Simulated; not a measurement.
# Co3YbB2, PBE: a self-consistent calculation at fixed positions

Program: an electronic-structure code (development build), plane waves with its own PAW datasets. The cell is disordered. It was generated, and needn't be a real material.

## Input

Lengths are in Å, energies in eV and positions fractional. Keys for the starting density, mixing and convergence are left out.

```yaml
crystal:
  lattice:
    - [5.119451, -0.494765, 0.010116]
    - [0.105192, 3.355877, 0.476338]
    - [0.995274, -0.852129, 3.893794]
  atoms:
    - { symbol: Co, position: [0.646753, 0.465837, 0.619254] }
    - { symbol: Co, position: [0.399779, 0.969865, 0.893159] }
    - { symbol: Co, position: [0.823154, 0.244625, 0.082737] }
    - { symbol: Yb, position: [0.068541, 0.945967, 0.488715] }
    - { symbol: B, position: [0.540315, 0.907375, 0.38726] }
    - { symbol: B, position: [0.184044, 0.47419, 0.834168] }
kpoints:
  mp_grid: { grid: [4, 5, 5], shift: [0.5, 0.0, 0.0] }
magnetization:
  spin_polarized: false
scf:
  occupations: { method: fermi_dirac, width: 0.0463 }
  lower_state_search: "off"
hamiltonian:
  pseudopotentials: { kind: paw }
  xc: pbe
basis:
  ecutwfc: 420
```

## Result

- Free energy: -29482.4484 eV per cell, -4913.7414 eV per atom (its zero depends on the PAW datasets)
- Energy extrapolated to zero smearing: -29482.4128 eV per cell
- Valence electrons: 81
- k-points at the start of the run: 50
- Spin: not polarised

Electrons near each atom are the smooth valence density's integral over a sphere (radii in Å: Co 1.39, Yb 1.40, B 1.15). The spheres may overlap, only waves up to 11 Å⁻¹ are summed, and the values aren't ionic charges.

| Atom | Electrons |
|---|---|
| Co 1 | 17.35 |
| Co 2 | 17.45 |
| Co 3 | 17.12 |
| Yb 4 | 22.58 |
| B 5 | 2.97 |
| B 6 | 2.94 |

Long-wave Fourier components of the smooth valence density, as its integral over the cell times exp(-iG·r), in electrons:

| h k l | d, Å | Re | Im |
|---|---|---|---|
| 1 0 0 | 4.956 | 2.72 | 6.59 |
| 0 0 1 | 3.959 | -6.31 | 10.5 |
| 1 0 1 | 3.580 | -7.22 | -12.2 |
| 0 1 0 | 3.380 | 16.9 | -7.15 |
| 1 -1 0 | 2.858 | -6.55 | -19.5 |
| 1 0 -1 | 2.763 | -14.6 | 15.9 |
| 1 1 0 | 2.731 | 25.5 | -22.4 |
| 0 1 -1 | 2.636 | 6.92 | -8.79 |
| 1 -1 1 | 2.562 | -18.9 | 20.0 |
| 0 1 1 | 2.510 | -2.11 | -14.8 |
| 2 0 0 | 2.478 | 3.18 | -3.20 |
| 2 0 1 | 2.400 | -6.33 | 35.9 |
| 1 1 1 | 2.365 | -9.89 | -7.94 |
| 1 1 -1 | 2.147 | -21.8 | 1.48 |

This state isn't known to be the ground state.
